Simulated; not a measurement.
# Ba2Hg, PBE: a self-consistent calculation at fixed positions

Program: an electronic-structure code (development build), plane waves with its own PAW datasets. The cell is strained, with displaced atoms. It was generated, and needn't be a real material.

## Input

Lengths are in Å, energies in eV and positions fractional. Keys for the starting density, mixing and convergence are left out.

```yaml
crystal:
  lattice:
    - [-0.028197, 4.139912, -0.007831]
    - [4.097153, -0.028197, -0.017767]
    - [2.066608, 2.070018, -7.475667]
  atoms:
    - { symbol: Ba, position: [0.331786, 0.406793, 0.274701] }
    - { symbol: Ba, position: [0.628326, 0.545751, 0.763015] }
    - { symbol: Hg, position: [0.006433, 0.977179, 0.050484] }
kpoints:
  mp_grid: { grid: [5, 5, 3], shift: [0.5, 0.5, 0.5] }
magnetization:
  spin_polarized: false
scf:
  occupations: { method: fermi_dirac }
  lower_state_search: "off"
hamiltonian:
  pseudopotentials: { kind: paw }
  xc: pbe
basis:
  ecutwfc: 420
```

## Result

- Free energy: -25713.4340 eV per cell, -8571.1447 eV per atom (its zero depends on the PAW datasets)
- Energy extrapolated to zero smearing: -25713.3800 eV per cell
- Valence electrons: 40
- k-points at the start of the run: 38
- Spin: not polarised

Electrons near each atom are the smooth valence density's integral over a sphere (radii in Å: Ba 1.40, Hg 1.40). The spheres may overlap, only waves up to 11 Å⁻¹ are summed, and the values aren't ionic charges.

| Atom | Electrons |
|---|---|
| Ba 1 | 7.40 |
| Ba 2 | 7.36 |
| Hg 3 | 18.64 |

Long-wave Fourier components of the smooth valence density, as its integral over the cell times exp(-iG·r), in electrons:

| h k l | d, Å | Re | Im |
|---|---|---|---|
| 0 0 1 | 7.463 | 17.0 | -5.72 |
| 1 0 1 | 3.993 | 6.24 | -5.36 |
| 1 0 0 | 3.985 | 9.08 | -1.41 |
| 0 1 1 | 3.959 | 10.9 | -2.71 |
| 0 1 0 | 3.942 | 5.93 | 0.80 |
| 0 0 2 | 3.731 | 2.58 | -6.43 |
| 1 0 2 | 3.188 | 15.1 | -8.75 |
| 0 1 2 | 3.176 | 18.5 | -6.77 |
| 1 0 -1 | 3.176 | 18.5 | 5.03 |
| 0 1 -1 | 3.149 | 14.8 | 6.65 |
| 1 -1 0 | 2.932 | 17.8 | -2.39 |
| 1 1 1 | 2.892 | 17.9 | -1.61 |
| 1 -1 -1 | 2.732 | 8.32 | 1.22 |
| 1 -1 1 | 2.726 | 12.4 | -5.83 |

This state isn't known to be the ground state.
